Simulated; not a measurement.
# MgPdLiSn, ωPBEh: a self-consistent calculation at fixed positions

Program: an electronic-structure code (development build), plane waves with its own PAW datasets. The cell is a known structure type with other elements put in, at an estimated volume. It was generated, and needn't be a real material.

## Input

Lengths are in Å, energies in eV and positions fractional. Keys for the starting density, mixing and convergence are left out.

```yaml
crystal:
  lattice:
    - [0.0, 3.19617917, 3.19617917]
    - [3.19617917, 0.0, 3.19617917]
    - [3.19617917, 3.19617917, 0.0]
  atoms:
    - { symbol: Mg, position: [0.5, 0.5, 0.5] }
    - { symbol: Pd, position: [0.25, 0.25, 0.25], spin: 1.0 }
    - { symbol: Li, position: [0.75, 0.75, 0.75] }
    - { symbol: Sn, position: [0.0, 0.0, 0.0] }
kpoints:
  mp_grid: { grid: [3, 3, 3], shift: [0, 0, 0] }
magnetization:
  spin_polarized: true
scf:
  occupations: { method: fermi_dirac }
hamiltonian:
  pseudopotentials: { kind: paw }
  xc: wpbeh
basis:
  ecutwfc: 420
```

## Result

The hybrid ran on the mesh above. Its free energy and density were then corrected to a 5×5×5 mesh, by adding the change that a PBE run showed between the two meshes.

- Free energy: -15130.2174 eV per cell, -3782.5544 eV per atom (its zero depends on the PAW datasets)
- Valence electrons: 45
- k-points at the start of the run: 4
- Spin: collinear
- Total spin moment of the cell: about -0.2 μB

Electrons near each atom are the smooth valence density's integral over a sphere (radii in Å: Mg 1.40, Pd 1.40, Li 1.40, Sn 1.40). The spheres may overlap, only waves up to 11 Å⁻¹ are summed, and the values aren't ionic charges. The spin moments are the program's own, from other spheres that don't overlap.

| Atom | Electrons | Spin moment, μB |
|---|---|---|
| Mg 1 | 9.04 | -0.01 |
| Pd 2 | 17.48 | -0.04 |
| Li 3 | 2.91 | -0.01 |
| Sn 4 | 12.39 | -0.04 |

Long-wave Fourier components of the smooth valence density, as its integral over the cell times exp(-iG·r), in electrons:

| h k l | d, Å | Re | Im |
|---|---|---|---|
| 0 1 0 | 3.691 | 1.83 | -11.4 |
| 1 0 0 | 3.691 | 1.83 | -11.4 |
| 0 0 1 | 3.691 | 1.83 | -11.4 |
| 1 1 1 | 3.691 | 1.83 | 11.4 |
| 0 1 1 | 3.196 | 1.68 | 0.00 |
| 1 0 1 | 3.196 | 1.68 | 0.00 |
| 1 1 0 | 3.196 | 1.68 | 0.00 |
| 1 -1 0 | 2.260 | 22.5 | 0.00 |
| 0 1 -1 | 2.260 | 22.5 | 0.00 |
| 1 0 -1 | 2.260 | 22.5 | 0.00 |
| 1 2 1 | 2.260 | 22.5 | 0.00 |
| 2 1 1 | 2.260 | 22.5 | 0.00 |
| 1 1 2 | 2.260 | 22.5 | 0.00 |
| 0 2 1 | 1.927 | -0.68 | 5.48 |

This state isn't known to be the ground state.
